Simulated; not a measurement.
# Ce3GaBr3, PBE: a self-consistent calculation at fixed positions

Program: an electronic-structure code (development build), plane waves with its own PAW datasets. The cell matches entry 8102915 of the Crystallography Open Database, at 1.003 times its volume per atom.

## Input

Lengths are in Å, energies in eV and positions fractional. Keys for the starting density, mixing and convergence are left out.

```yaml
crystal:
  lattice:
    - [6.010826, 0.0, 0.0]
    - [0.0, 6.010826, 0.0]
    - [0.0, 0.0, 6.010826]
  atoms:
    - { symbol: Ce, position: [0.5, 0.5, 0.0] }
    - { symbol: Ce, position: [0.0, 0.5, 0.5] }
    - { symbol: Ce, position: [0.5, 0.0, 0.5] }
    - { symbol: Ga, position: [0.5, 0.5, 0.5] }
    - { symbol: Br, position: [0.5, 0.0, 0.0] }
    - { symbol: Br, position: [0.0, 0.5, 0.0] }
    - { symbol: Br, position: [0.0, 0.0, 0.5] }
kpoints:
  mp_grid: { grid: [3, 3, 3], shift: [0.0, 0.0, 0.0] }
magnetization:
  spin_polarized: false
scf:
  occupations: { method: fermi_dirac }
  lower_state_search: "off"
hamiltonian:
  pseudopotentials: { kind: paw }
  xc: pbe
basis:
  ecutwfc: 420
```

## Result

- Free energy: -31867.9378 eV per cell, -4552.5625 eV per atom (its zero depends on the PAW datasets)
- Energy extrapolated to zero smearing: -31867.4872 eV per cell
- Valence electrons: 70
- k-points at the start of the run: 4
- Spin: not polarised

Electrons near each atom are the smooth valence density's integral over a sphere (radii in Å: Ce 1.40, Ga 1.40, Br 1.40). The spheres may overlap, only waves up to 11 Å⁻¹ are summed, and the values aren't ionic charges.

| Atom | Electrons |
|---|---|
| Ce 1 | 9.33 |
| Ce 2 | 9.33 |
| Ce 3 | 9.33 |
| Ga 4 | 12.19 |
| Br 5 | 6.16 |
| Br 6 | 6.16 |
| Br 7 | 6.16 |

Long-wave Fourier components of the smooth valence density, as its integral over the cell times exp(-iG·r), in electrons:

| h k l | d, Å | Re | Im |
|---|---|---|---|
| 0 0 1 | 6.011 | -15.5 | 0.00 |
| 0 1 0 | 6.011 | -15.5 | 0.00 |
| 1 0 0 | 6.011 | -15.5 | 0.00 |
| 0 1 1 | 4.250 | -0.72 | 0.00 |
| 0 1 -1 | 4.250 | -0.72 | 0.00 |
| 1 0 1 | 4.250 | -0.72 | 0.00 |
| 1 0 -1 | 4.250 | -0.72 | 0.00 |
| 1 1 0 | 4.250 | -0.72 | 0.00 |
| 1 -1 0 | 4.250 | -0.72 | 0.00 |
| 1 1 1 | 3.470 | -3.55 | 0.00 |
| 1 1 -1 | 3.470 | -3.55 | 0.00 |
| 1 -1 1 | 3.470 | -3.55 | 0.00 |
| 1 -1 -1 | 3.470 | -3.55 | 0.00 |
| 0 0 2 | 3.005 | 31.4 | 0.00 |

This state isn't known to be the ground state.
